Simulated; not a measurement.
# MnBi2Te4, LDA with spin-orbit coupling: a self-consistent calculation at fixed positions

Program: an electronic-structure code (development build), plane waves with its own PAW datasets. The cell matches entry 7210230 of the Crystallography Open Database, at 1.040 times its volume per atom.

## Input

Lengths are in Å, energies in eV and positions fractional. Keys for the starting density, mixing and convergence are left out.

```yaml
crystal:
  lattice:
    - [2.195267, 3.80231, 0.0]
    - [-2.195267, 3.80231, 0.0]
    - [0.0, -2.534873, 13.815609]
  atoms:
    - { symbol: Mn, position: [0.0, 0.0, 0.0] }
    - { symbol: Bi, position: [0.4249, 0.4249, 0.2747] }
    - { symbol: Bi, position: [0.5751, 0.5751, 0.7253] }
    - { symbol: Te, position: [0.1333, 0.1333, 0.3999] }
    - { symbol: Te, position: [0.8667, 0.8667, 0.6001] }
    - { symbol: Te, position: [0.2944, 0.2944, 0.8832] }
    - { symbol: Te, position: [0.7056, 0.7056, 0.1168] }
kpoints:
  mp_grid: { grid: [5, 5, 2], shift: [0.0, 0.0, 0.5] }
magnetization:
  noncollinear: true
  spin_orbit: true
scf:
  occupations: { method: fermi_dirac, width: 0.0418 }
hamiltonian:
  pseudopotentials: { kind: paw_fr }
  xc: lda
basis:
  ecutwfc: 420
```

## Result

- Free energy: -55409.8240 eV per cell, -7915.6891 eV per atom (its zero depends on the PAW datasets)
- Energy extrapolated to zero smearing: -55409.7766 eV per cell
- Valence electrons: 109
- k-points at the start of the run: 15
- Spin: spinor wavefunctions, with every site's spin moment under 0.01 μB

Electrons near each atom are the smooth valence density's integral over a sphere (radii in Å: Mn 1.40, Bi 1.40, Te 1.40). The spheres may overlap, only waves up to 11 Å⁻¹ are summed, and the values aren't ionic charges.

| Atom | Electrons |
|---|---|
| Mn 1 | 13.91 |
| Bi 2 | 12.76 |
| Bi 3 | 12.76 |
| Te 4 | 14.02 |
| Te 5 | 14.02 |
| Te 6 | 14.01 |
| Te 7 | 14.01 |

Long-wave Fourier components of the smooth valence density, as its integral over the cell times exp(-iG·r), in electrons:

| h k l | d, Å | Re | Im |
|---|---|---|---|
| 0 0 1 | 13.816 | 8.20 | 0.00 |
| 0 0 2 | 6.908 | 0.85 | 0.00 |
| 0 0 3 | 4.605 | 15.5 | 0.00 |
| 1 0 0 | 3.786 | 3.19 | 0.00 |
| 0 1 0 | 3.786 | 3.19 | 0.00 |
| 1 1 -1 | 3.786 | 3.19 | 0.00 |
| 0 1 -1 | 3.740 | 1.84 | 0.00 |
| 1 0 -1 | 3.740 | 1.84 | 0.00 |
| 1 1 0 | 3.740 | 1.84 | 0.00 |
| 1 0 1 | 3.570 | -5.98 | 0.00 |
| 0 1 1 | 3.570 | -5.98 | 0.00 |
| 1 1 -2 | 3.570 | -5.98 | 0.00 |
| 0 1 -2 | 3.456 | -7.20 | 0.00 |
| 1 0 -2 | 3.456 | -7.20 | 0.00 |

A later search on this cell and these settings reached a lower state, so the state above isn't the ground state.
